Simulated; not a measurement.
# O6CdV2, PBE: a self-consistent calculation at fixed positions

Program: an electronic-structure code (development build), plane waves with its own PAW datasets. The cell is a crystal's, with a point defect. It was generated, and needn't be a real material.

## Input

Lengths are in Å, energies in eV and positions fractional. Keys for the starting density, mixing and convergence are left out.

```yaml
crystal:
  lattice:
    - [-0.010735, 3.618231, 0.003916]
    - [4.733944, -1.823194, 0.003088]
    - [2.635195, -0.014969, -6.532427]
  atoms:
    - { symbol: O, position: [0.296907, 0.602674, 0.562371] }
    - { symbol: O, position: [0.694055, 0.378142, 0.44057] }
    - { symbol: Cd, position: [0.011165, 0.996594, 0.005917] }
    - { symbol: V, position: [0.179417, 0.367141, 0.3674] }
    - { symbol: V, position: [0.811208, 0.623071, 0.641023] }
    - { symbol: O, position: [0.332886, 0.663823, 0.119171] }
    - { symbol: O, position: [0.671848, 0.337697, 0.871961] }
    - { symbol: O, position: [0.021179, 0.056065, 0.300269] }
    - { symbol: O, position: [0.97125, 0.93736, 0.701496] }
kpoints:
  mp_grid: { grid: [5, 4, 3], shift: [0.0, 0.5, 0.5] }
magnetization:
  spin_polarized: false
scf:
  occupations: { method: gaussian, width: 0.0255 }
hamiltonian:
  pseudopotentials: { kind: paw }
  xc: pbe
basis:
  ecutwfc: 420
```

## Result

- Free energy: -17487.6252 eV per cell, -1943.0695 eV per atom (its zero depends on the PAW datasets)
- Energy extrapolated to zero smearing: -17487.6252 eV per cell
- Valence electrons: 82
- k-points at the start of the run: 30
- Spin: not polarised

Electrons near each atom are the smooth valence density's integral over a sphere (radii in Å: O 0.95, Cd 1.40, V 1.40). The spheres may overlap, only waves up to 11 Å⁻¹ are summed, and the values aren't ionic charges.

| Atom | Electrons |
|---|---|
| O 1 | 5.73 |
| O 2 | 5.73 |
| Cd 3 | 18.61 |
| V 4 | 13.79 |
| V 5 | 14.07 |
| O 6 | 5.61 |
| O 7 | 5.67 |
| O 8 | 5.67 |
| O 9 | 5.68 |

Long-wave Fourier components of the smooth valence density, as its integral over the cell times exp(-iG·r), in electrons:

| h k l | d, Å | Re | Im |
|---|---|---|---|
| 0 0 1 | 6.535 | -2.80 | 0.06 |
| 0 1 1 | 4.502 | 15.0 | -0.05 |
| 0 1 0 | 4.387 | -1.42 | -0.31 |
| 1 -1 0 | 3.350 | 21.9 | -1.12 |
| 1 0 0 | 3.339 | 23.0 | -0.59 |
| 0 1 2 | 3.269 | 30.0 | -0.72 |
| 0 0 2 | 3.268 | 10.8 | -0.97 |
| 1 -1 -1 | 3.174 | -9.23 | -1.01 |
| 1 0 1 | 3.158 | -9.30 | -1.61 |
| 0 1 -1 | 3.140 | 30.9 | 2.70 |
| 1 -1 1 | 2.821 | 21.3 | -1.80 |
| 1 0 -1 | 2.818 | 20.1 | -0.21 |
| 1 -1 -2 | 2.529 | 4.82 | 0.92 |
| 1 0 2 | 2.518 | 4.34 | -2.42 |

This state isn't known to be the ground state.
